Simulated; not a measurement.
# Cl2B6Ca4, a composed functional: a self-consistent calculation at fixed positions

Program: an electronic-structure code (development build), plane waves with its own PAW datasets. The cell is a known structure type with other elements put in, at an estimated volume, with no exact symmetry. It was generated, and needn't be a real material.

## Input

Lengths are in Å, energies in eV and positions fractional. Keys for the starting density, mixing and convergence are left out.

```yaml
crystal:
  lattice:
    - [3.71740849, -0.02082136, 0.0056451]
    - [-1.87673556, 3.2224309, -0.01002417]
    - [0.02232839, -0.03289357, 14.65352219]
  atoms:
    - { symbol: Cl, position: [0.006416, 0.027475, 0.503146] }
    - { symbol: Cl, position: [0.019366, 0.011868, 0.996994] }
    - { symbol: B, position: [0.64971, 0.816075, 0.251478] }
    - { symbol: B, position: [0.826874, 0.678307, 0.75015] }
    - { symbol: B, position: [0.167105, 0.849885, 0.249781] }
    - { symbol: B, position: [0.300908, 0.163478, 0.752828] }
    - { symbol: B, position: [0.170256, 0.340691, 0.246687] }
    - { symbol: B, position: [0.854383, 0.14896, 0.751384] }
    - { symbol: Ca, position: [0.654057, 0.341723, 0.371687] }
    - { symbol: Ca, position: [0.301622, 0.635718, 0.873324] }
    - { symbol: Ca, position: [0.68652, 0.342837, 0.132075] }
    - { symbol: Ca, position: [0.339315, 0.680343, 0.629511] }
kpoints:
  mp_grid: { grid: [6, 6, 2], shift: [0.0, 0.5, 0.5] }
magnetization:
  spin_polarized: false
scf:
  occupations: { method: fermi_dirac }
  lower_state_search: "off"
hamiltonian:
  pseudopotentials: { kind: paw }
  xc: { exchange: b88, correlation: lda }
basis:
  ecutwfc: 420
```

## Result

- Free energy: -10542.0105 eV per cell, -878.5009 eV per atom (its zero depends on the PAW datasets)
- Energy extrapolated to zero smearing: -10541.9676 eV per cell
- Valence electrons: 72
- k-points at the start of the run: 36
- Spin: not polarised

Electrons near each atom are the smooth valence density's integral over a sphere (radii in Å: Cl 1.28, B 1.15, Ca 1.40). The spheres may overlap, only waves up to 11 Å⁻¹ are summed, and the values aren't ionic charges.

| Atom | Electrons |
|---|---|
| Cl 1 | 6.35 |
| Cl 2 | 6.35 |
| B 3 | 3.12 |
| B 4 | 3.15 |
| B 5 | 3.10 |
| B 6 | 3.20 |
| B 7 | 3.13 |
| B 8 | 3.22 |
| Ca 9 | 8.75 |
| Ca 10 | 8.77 |
| Ca 11 | 8.79 |
| Ca 12 | 8.75 |

Long-wave Fourier components of the smooth valence density, as its integral over the cell times exp(-iG·r), in electrons:

| h k l | d, Å | Re | Im |
|---|---|---|---|
| 0 0 1 | 14.653 | 0.08 | 0.09 |
| 0 0 2 | 7.327 | -5.74 | 0.10 |
| 0 0 3 | 4.885 | -0.35 | 1.12 |
| 0 0 4 | 3.663 | -6.35 | 0.98 |
| 1 -1 0 | 3.233 | -1.61 | 0.40 |
| 0 1 0 | 3.212 | -3.58 | -0.90 |
| 1 0 0 | 3.202 | -1.27 | -1.28 |
| 1 -1 1 | 3.160 | -13.3 | 0.33 |
| 1 -1 -1 | 3.154 | 12.3 | -0.44 |
| 0 1 -1 | 3.140 | 10.9 | -0.82 |
| 0 1 1 | 3.134 | -12.7 | 0.43 |
| 1 0 1 | 3.128 | 14.3 | 0.68 |
| 1 0 -1 | 3.128 | -11.1 | -1.81 |
| 1 -1 2 | 2.963 | 5.87 | 1.40 |

This state isn't known to be the ground state.
